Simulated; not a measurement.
# O8V4Co2, PBE +U: a self-consistent calculation at fixed positions

Program: an electronic-structure code (development build), plane waves with its own PAW datasets. The cell is a known structure type with other elements put in, at an estimated volume. It was generated, and needn't be a real material.

## Input

Lengths are in Å, energies in eV and positions fractional. Keys for the starting density, mixing and convergence are left out.

```yaml
crystal:
  lattice:
    - [0.0, 4.08358094, 4.08358094]
    - [4.08358094, 0.0, 4.08358094]
    - [4.08358094, 4.08358094, 0.0]
  atoms:
    - { symbol: O, position: [0.375, 0.375, 0.375] }
    - { symbol: O, position: [0.375, 0.875, 0.875] }
    - { symbol: O, position: [0.375, 0.375, 0.875] }
    - { symbol: O, position: [0.875, 0.375, 0.875] }
    - { symbol: O, position: [0.875, 0.375, 0.375] }
    - { symbol: O, position: [0.875, 0.875, 0.875] }
    - { symbol: O, position: [0.375, 0.875, 0.375] }
    - { symbol: O, position: [0.875, 0.875, 0.375] }
    - { symbol: V, position: [0.625, 0.625, 0.625], spin: 2.0 }
    - { symbol: V, position: [0.125, 0.625, 0.625], spin: 2.0 }
    - { symbol: V, position: [0.625, 0.625, 0.125], spin: 2.0 }
    - { symbol: V, position: [0.625, 0.125, 0.625], spin: -2.0 }
    - { symbol: Co, position: [0.0, 0.0, 0.0], spin: -3.0 }
    - { symbol: Co, position: [0.25, 0.25, 0.25], spin: -3.0 }
kpoints:
  mp_grid: { grid: [4, 4, 4], shift: [0.0, 0.0, 0.0] }
magnetization:
  spin_polarized: true
scf:
  occupations: { method: cold, width: 0.0707 }
hamiltonian:
  pseudopotentials: { kind: paw }
  xc: pbe
  hubbard:
    projectors: all-electron-ortho-atomic
    sites:
      - { species: Co, l: d, u_eff: 1.88 }
      - { species: V, l: d, u_eff: 1.21 }
basis:
  ecutwfc: 420
```

## Result

- Free energy: -26439.9570 eV per cell, -1888.5684 eV per atom (its zero depends on the PAW datasets)
- Energy extrapolated to zero smearing: -26439.9583 eV per cell
- Valence electrons: 134
- k-points at the start of the run: 36 (the crystal's symmetry wasn't imposed)
- Spin: collinear
- Total spin moment of the cell: about -2.0 μB

Electrons near each atom are the smooth valence density's integral over a sphere (radii in Å: O 0.95, V 1.40, Co 1.39). The spheres may overlap, only waves up to 11 Å⁻¹ are summed, and the values aren't ionic charges. The spin moments are the program's own, from other spheres that don't overlap.

| Atom | Electrons | Spin moment, μB |
|---|---|---|
| O 1 | 5.83 | -0.07 |
| O 2 | 5.83 | -0.06 |
| O 3 | 5.83 | -0.06 |
| O 4 | 5.82 | -0.09 |
| O 5 | 5.83 | -0.06 |
| O 6 | 5.83 | -0.07 |
| O 7 | 5.82 | -0.09 |
| O 8 | 5.83 | -0.06 |
| V 9 | 12.81 | 1.41 |
| V 10 | 12.80 | 1.40 |
| V 11 | 12.80 | 1.40 |
| V 12 | 12.79 | -1.41 |
| Co 13 | 18.37 | -2.14 |
| Co 14 | 18.37 | -2.14 |

Long-wave Fourier components of the smooth valence density, as its integral over the cell times exp(-iG·r), in electrons:

| h k l | d, Å | Re | Im |
|---|---|---|---|
| 0 0 1 | 4.715 | -0.15 | 0.15 |
| 0 1 0 | 4.715 | -0.15 | 0.15 |
| 1 0 0 | 4.715 | -0.15 | 0.15 |
| 1 1 1 | 4.715 | -0.16 | -0.16 |
| 0 1 1 | 4.084 | 0.00 | 0.07 |
| 1 0 1 | 4.084 | 0.00 | -0.04 |
| 1 1 0 | 4.084 | 0.00 | 0.07 |
| 0 1 -1 | 2.888 | 24.6 | 0.00 |
| 1 0 -1 | 2.888 | 24.4 | 0.00 |
| 1 1 2 | 2.888 | 24.5 | 0.00 |
| 1 2 1 | 2.888 | 24.5 | 0.00 |
| 1 -1 0 | 2.888 | 24.6 | 0.00 |
| 2 1 1 | 2.888 | 24.5 | 0.00 |
| 1 1 -1 | 2.462 | 21.2 | -21.2 |

This state isn't known to be the ground state.
